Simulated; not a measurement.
# F16Ba4Cu4, r2SCAN: a self-consistent calculation at fixed positions

Program: an electronic-structure code (development build), plane waves with its own PAW datasets. The cell is strained, with displaced atoms. It was generated, and needn't be a real material.

## Input

Lengths are in Å, energies in eV and positions fractional. Keys for the starting density, mixing and convergence are left out.

```yaml
crystal:
  lattice:
    - [9.009825, 0.008686, 0.117737]
    - [2.245678, -7.447965, 0.17545]
    - [-0.073007, 0.116023, -5.524059]
  atoms:
    - { symbol: F, position: [0.451437, 0.144283, 0.938759] }
    - { symbol: F, position: [0.943548, 0.142704, 0.971798] }
    - { symbol: F, position: [0.038568, 0.892047, 0.475105] }
    - { symbol: F, position: [0.51355, 0.877339, 0.470452] }
    - { symbol: F, position: [0.268903, 0.012157, 0.687926] }
    - { symbol: F, position: [0.727308, 0.051918, 0.643257] }
    - { symbol: F, position: [0.26428, 0.9358, 0.133452] }
    - { symbol: F, position: [0.765405, 0.99323, 0.184414] }
    - { symbol: F, position: [0.151548, 0.406625, 0.778128] }
    - { symbol: F, position: [0.657689, 0.375539, 0.75177] }
    - { symbol: F, position: [0.360947, 0.623117, 0.246887] }
    - { symbol: F, position: [0.838135, 0.610262, 0.25532] }
    - { symbol: F, position: [0.178406, 0.319351, 0.247884] }
    - { symbol: F, position: [0.664983, 0.357489, 0.259386] }
    - { symbol: F, position: [0.329868, 0.637311, 0.714315] }
    - { symbol: F, position: [0.836748, 0.649173, 0.753103] }
    - { symbol: Ba, position: [0.068626, 0.699287, 0.024931] }
    - { symbol: Ba, position: [0.554805, 0.764356, 0.965111] }
    - { symbol: Ba, position: [0.462117, 0.266225, 0.502012] }
    - { symbol: Ba, position: [0.913545, 0.258286, 0.52497] }
    - { symbol: Cu, position: [0.21007, 0.178494, 0.97636], spin: 1.0 }
    - { symbol: Cu, position: [0.703877, 0.208525, 0.999616], spin: 1.0 }
    - { symbol: Cu, position: [0.284581, 0.802515, 0.483532], spin: 1.0 }
    - { symbol: Cu, position: [0.791213, 0.791451, 0.45466], spin: 1.0 }
kpoints:
  mp_grid: { grid: [2, 3, 3], shift: [0.5, 0.0, 0.5] }
magnetization:
  spin_polarized: true
scf:
  occupations: { method: methfessel_paxton, width: 0.0137 }
hamiltonian:
  pseudopotentials: { kind: paw }
  xc: r2scan
basis:
  ecutwfc: 500
```

## Result

- Free energy: -63362.1406 eV per cell, -2640.0892 eV per atom (its zero depends on the PAW datasets)
- Energy extrapolated to zero smearing: -63362.1406 eV per cell
- Valence electrons: 228
- k-points at the start of the run: 9
- Spin: collinear

Electrons near each atom are the smooth valence density's integral over a sphere (radii in Å: F 0.96, Ba 1.40, Cu 1.40). The spheres may overlap, only waves up to 11 Å⁻¹ are summed, and the values aren't ionic charges. The spin moments are the program's own, from other spheres that don't overlap.

| Atom | Electrons | Spin moment, μB |
|---|---|---|
| F 1 | 6.72 | 0.01 |
| F 2 | 6.72 | 0.01 |
| F 3 | 6.71 | 0.01 |
| F 4 | 6.70 | 0.01 |
| F 5 | 6.75 | 0.09 |
| F 6 | 6.72 | 0.07 |
| F 7 | 6.73 | 0.08 |
| F 8 | 6.73 | 0.08 |
| F 9 | 6.72 | 0.05 |
| F 10 | 6.77 | 0.06 |
| F 11 | 6.74 | 0.08 |
| F 12 | 6.80 | 0.07 |
| F 13 | 6.75 | 0.07 |
| F 14 | 6.80 | 0.07 |
| F 15 | 6.76 | 0.07 |
| F 16 | 6.72 | 0.06 |
| Ba 17 | 7.29 | 0.00 |
| Ba 18 | 7.28 | 0.00 |
| Ba 19 | 7.32 | 0.00 |
| Ba 20 | 7.30 | 0.00 |
| Cu 21 | 18.80 | 0.76 |
| Cu 22 | 19.08 | 0.76 |
| Cu 23 | 19.09 | 0.78 |
| Cu 24 | 18.87 | 0.68 |

Long-wave Fourier components of the smooth valence density, as the integral over the cell of the density times exp(-iG·r), in electrons:

| h k l | d, Å | Re | Im |
|---|---|---|---|
| 1 0 0 | 8.628 | -4.06 | 0.74 |
| 0 1 0 | 7.445 | 28.6 | -1.33 |
| 1 1 0 | 6.662 | 5.45 | -2.54 |
| 0 0 1 | 5.519 | -0.05 | -0.92 |
| 1 -1 0 | 4.974 | -9.45 | -5.75 |
| 1 0 -1 | 4.678 | -4.04 | -1.06 |
| 1 0 1 | 4.621 | 8.08 | -5.90 |
| 0 1 -1 | 4.523 | -13.1 | -53.8 |
| 1 1 -1 | 4.351 | -6.69 | -0.03 |
| 0 1 1 | 4.350 | 13.2 | -55.6 |
| 2 0 0 | 4.314 | -65.5 | 4.28 |
| 2 1 0 | 4.308 | -53.8 | 1.58 |
| 1 1 1 | 4.156 | -1.31 | -5.34 |
| 1 2 0 | 3.843 | 4.93 | -10.3 |

This state isn't known to be the ground state.
